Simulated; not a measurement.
# Th4Pd2, PBE with spin-orbit coupling: a self-consistent calculation at fixed positions

Program: an electronic-structure code (development build), plane waves with its own PAW datasets. The cell is a known structure type with other elements put in, at an estimated volume. It was generated, and needn't be a real material.

## Input

Lengths are in Å, energies in eV and positions fractional. Keys for the starting density, mixing and convergence are left out.

```yaml
crystal:
  lattice:
    - [0.0, 0.0, 5.924566]
    - [3.690859, -3.690859, 2.962283]
    - [3.690859, 3.690859, -2.962283]
  atoms:
    - { symbol: Th, position: [0.6588, 0.5, 0.8176] }
    - { symbol: Th, position: [0.1588, 0.1824, 0.5] }
    - { symbol: Th, position: [0.3412, 0.5, 0.1824] }
    - { symbol: Th, position: [0.8412, 0.8176, 0.5] }
    - { symbol: Pd, position: [0.25, 0.0, 0.0], spin: 1, spin_axis: [0.61497, 0.61497, -0.49358] }
    - { symbol: Pd, position: [0.75, 0.0, 0.0], spin: 1, spin_axis: [0.61497, 0.61497, -0.49358] }
kpoints:
  mp_grid: { grid: [4, 4, 4], shift: [0.0, 0.5, 0.5] }
magnetization:
  noncollinear: true
  spin_orbit: true
scf:
  occupations: { method: fermi_dirac, width: 0.0687 }
hamiltonian:
  pseudopotentials: { kind: paw_fr }
  xc: pbe
basis:
  ecutwfc: 420
```

## Result

- Free energy: -67180.7575 eV per cell, -11196.7929 eV per atom (its zero depends on the PAW datasets)
- Energy extrapolated to zero smearing: -67180.7034 eV per cell
- Valence electrons: 84
- k-points at the start of the run: 20
- Spin: spinor wavefunctions, with every site's spin moment under 0.01 μB

Electrons near each atom are the smooth valence density's integral over a sphere (radii in Å: Th 1.40, Pd 1.40). The spheres may overlap, only waves up to 11 Å⁻¹ are summed, and the values aren't ionic charges.

| Atom | Electrons |
|---|---|
| Th 1 | 8.56 |
| Th 2 | 8.56 |
| Th 3 | 8.56 |
| Th 4 | 8.56 |
| Pd 5 | 17.35 |
| Pd 6 | 17.35 |

Long-wave Fourier components of the smooth valence density, as its integral over the cell times exp(-iG·r), in electrons:

| h k l | d, Å | Re | Im |
|---|---|---|---|
| 0 0 1 | 5.220 | 21.5 | 0.00 |
| 0 1 0 | 5.220 | 21.5 | 0.00 |
| 0 1 1 | 3.691 | 17.9 | 0.00 |
| 0 1 -1 | 3.691 | 17.9 | 0.00 |
| 2 1 -1 | 2.962 | -8.47 | 0.00 |
| 1 0 1 | 2.884 | -10.6 | 0.00 |
| 1 0 -2 | 2.884 | 10.6 | 0.00 |
| 1 1 1 | 2.884 | 10.6 | 0.00 |
| 1 1 -2 | 2.884 | -10.6 | 0.00 |
| 1 2 0 | 2.884 | -10.6 | 0.00 |
| 1 2 -1 | 2.884 | 10.6 | 0.00 |
| 1 -1 0 | 2.884 | 10.6 | 0.00 |
| 1 -1 -1 | 2.884 | -10.6 | 0.00 |
| 0 0 2 | 2.610 | 22.4 | 0.00 |

This state isn't known to be the ground state.
